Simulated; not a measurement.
# O2FeH4Br2, r2SCAN with spin-orbit coupling: a self-consistent calculation at fixed positions

Program: an electronic-structure code (development build), plane waves with its own PAW datasets. The cell is a known structure type with other elements put in, at an estimated volume. It was generated, and needn't be a real material.

## Input

Lengths are in Å, energies in eV and positions fractional. Keys for the starting density, mixing and convergence are left out.

```yaml
crystal:
  lattice:
    - [3.792702, 4.394303, 0.0]
    - [3.792702, -4.394303, 0.0]
    - [0.537214, 0.0, -3.728033]
  atoms:
    - { symbol: O, position: [0.2419, 0.7581, 0.0] }
    - { symbol: O, position: [0.7581, 0.2419, 0.0] }
    - { symbol: Fe, position: [0.0, 0.0, 0.0] }
    - { symbol: H, position: [0.3866, 0.7704, 0.8558] }
    - { symbol: H, position: [0.2296, 0.6134, 0.1442] }
    - { symbol: H, position: [0.6134, 0.2296, 0.1442] }
    - { symbol: H, position: [0.7704, 0.3866, 0.8558] }
    - { symbol: Br, position: [0.2381, 0.2381, 0.4396] }
    - { symbol: Br, position: [0.7619, 0.7619, 0.5604] }
kpoints:
  mp_grid: { grid: [3, 3, 5], shift: [0.0, 0.0, 0.5] }
magnetization:
  noncollinear: true
  spin_orbit: true
scf:
  occupations: { method: fermi_dirac }
hamiltonian:
  pseudopotentials: { kind: paw_fr }
  xc: r2scan
basis:
  ecutwfc: 500
```

## Result

- Free energy: -11265.8795 eV per cell, -1251.7644 eV per atom (its zero depends on the PAW datasets)
- Energy extrapolated to zero smearing: -11265.8788 eV per cell
- Valence electrons: 46
- k-points at the start of the run: 16
- Spin: spinor wavefunctions, with every site's spin moment under 0.01 μB

Electrons near each atom are the smooth valence density's integral over a sphere (radii in Å: O 0.95, Fe 1.40, H 0.66, Br 1.40). The spheres may overlap, only waves up to 11 Å⁻¹ are summed, and the values aren't ionic charges.

| Atom | Electrons |
|---|---|
| O 1 | 6.06 |
| O 2 | 6.06 |
| Fe 3 | 15.27 |
| H 4 | 1.10 |
| H 5 | 1.10 |
| H 6 | 1.10 |
| H 7 | 1.10 |
| Br 8 | 6.13 |
| Br 9 | 6.13 |

Long-wave Fourier components of the smooth valence density, as its integral over the cell times exp(-iG·r), in electrons:

| h k l | d, Å | Re | Im |
|---|---|---|---|
| 0 1 0 | 5.708 | 14.7 | 0.00 |
| 1 0 0 | 5.708 | 14.7 | 0.00 |
| 1 -1 0 | 4.394 | 9.99 | 0.00 |
| 1 1 0 | 3.754 | 16.1 | 0.00 |
| 0 0 1 | 3.728 | 16.7 | 0.00 |
| 0 1 1 | 3.289 | 8.74 | 0.00 |
| 1 0 1 | 3.289 | 8.74 | 0.00 |
| 0 1 -1 | 2.977 | 13.4 | 0.00 |
| 1 0 -1 | 2.977 | 13.4 | 0.00 |
| 1 1 1 | 2.857 | 26.0 | 0.00 |
| 0 2 0 | 2.854 | -3.61 | 0.00 |
| 2 0 0 | 2.854 | -3.61 | 0.00 |
| 1 -1 1 | 2.843 | -3.33 | 0.00 |
| 1 -1 -1 | 2.843 | -3.33 | 0.00 |

A later search on this cell and these settings reached a state 195 meV per atom lower, so the state above isn't the ground state.
